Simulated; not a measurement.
# NiCrSe2, a composed functional +U: a self-consistent calculation at fixed positions

Program: an electronic-structure code (development build), plane waves with its own PAW datasets. The cell is a known structure type with other elements put in, at an estimated volume. It was generated, and needn't be a real material.

## Input

Lengths are in Å, energies in eV and positions fractional. Keys for the starting density, mixing and convergence are left out.

```yaml
crystal:
  lattice:
    - [1.818499, 3.14973, 0.0]
    - [-1.818499, 3.14973, 0.0]
    - [0.0, -2.09982, 6.498725]
  atoms:
    - { symbol: Ni, position: [0.1475, 0.1475, 0.4425] }
    - { symbol: Cr, position: [0.0, 0.0, 0.0] }
    - { symbol: Se, position: [0.2661, 0.2661, 0.7983] }
    - { symbol: Se, position: [0.7417, 0.7417, 0.2251] }
kpoints:
  mp_grid: { grid: [6, 6, 3], shift: [0.5, 0.5, 0.5] }
magnetization:
  spin_polarized: false
scf:
  occupations: { method: fermi_dirac, width: 0.0154 }
  lower_state_search: "off"
hamiltonian:
  pseudopotentials: { kind: paw }
  xc: { exchange: r2scan, correlation: pbe }
  hubbard:
    projectors: all-electron-ortho-atomic
    sites: [{ species: Cr, l: d, u_eff: 5.29 }]
basis:
  ecutwfc: 500
```

## Result

- Free energy: -20178.0421 eV per cell, -5044.5105 eV per atom (its zero depends on the PAW datasets)
- Energy extrapolated to zero smearing: -20178.0392 eV per cell
- Valence electrons: 64
- k-points at the start of the run: 33
- Spin: not polarised

Electrons near each atom are the smooth valence density's integral over a sphere (radii in Å: Ni 1.38, Cr 1.40, Se 1.40). The spheres may overlap, only waves up to 11 Å⁻¹ are summed, and the values aren't ionic charges.

| Atom | Electrons |
|---|---|
| Ni 1 | 17.40 |
| Cr 2 | 13.33 |
| Se 3 | 15.30 |
| Se 4 | 15.22 |

Eigenvalues of the Hubbard occupation matrices (for one spin):

- Cr 2 3d: 0.07 0.22 0.22 0.95 0.96

Long-wave Fourier components of the smooth valence density, as its integral over the cell times exp(-iG·r), in electrons:

| h k l | d, Å | Re | Im |
|---|---|---|---|
| 0 0 1 | 6.499 | 3.53 | -6.33 |
| 0 0 2 | 3.249 | 0.10 | 12.4 |
| 1 0 0 | 3.109 | 16.1 | -11.0 |
| 0 1 0 | 3.109 | 16.1 | -11.0 |
| 1 1 -1 | 3.109 | 16.1 | 11.0 |
| 1 0 -1 | 2.997 | -15.9 | 12.0 |
| 0 1 -1 | 2.997 | -15.9 | 12.0 |
| 1 1 0 | 2.997 | -15.9 | -12.0 |
| 1 0 1 | 2.645 | 16.7 | 4.92 |
| 1 1 -2 | 2.645 | 16.7 | -4.92 |
| 0 1 1 | 2.645 | 16.7 | 4.92 |
| 1 0 -2 | 2.450 | 0.15 | -13.0 |
| 0 1 -2 | 2.450 | 0.15 | -13.0 |
| 1 1 1 | 2.450 | 0.15 | 13.0 |

This state isn't known to be the ground state.
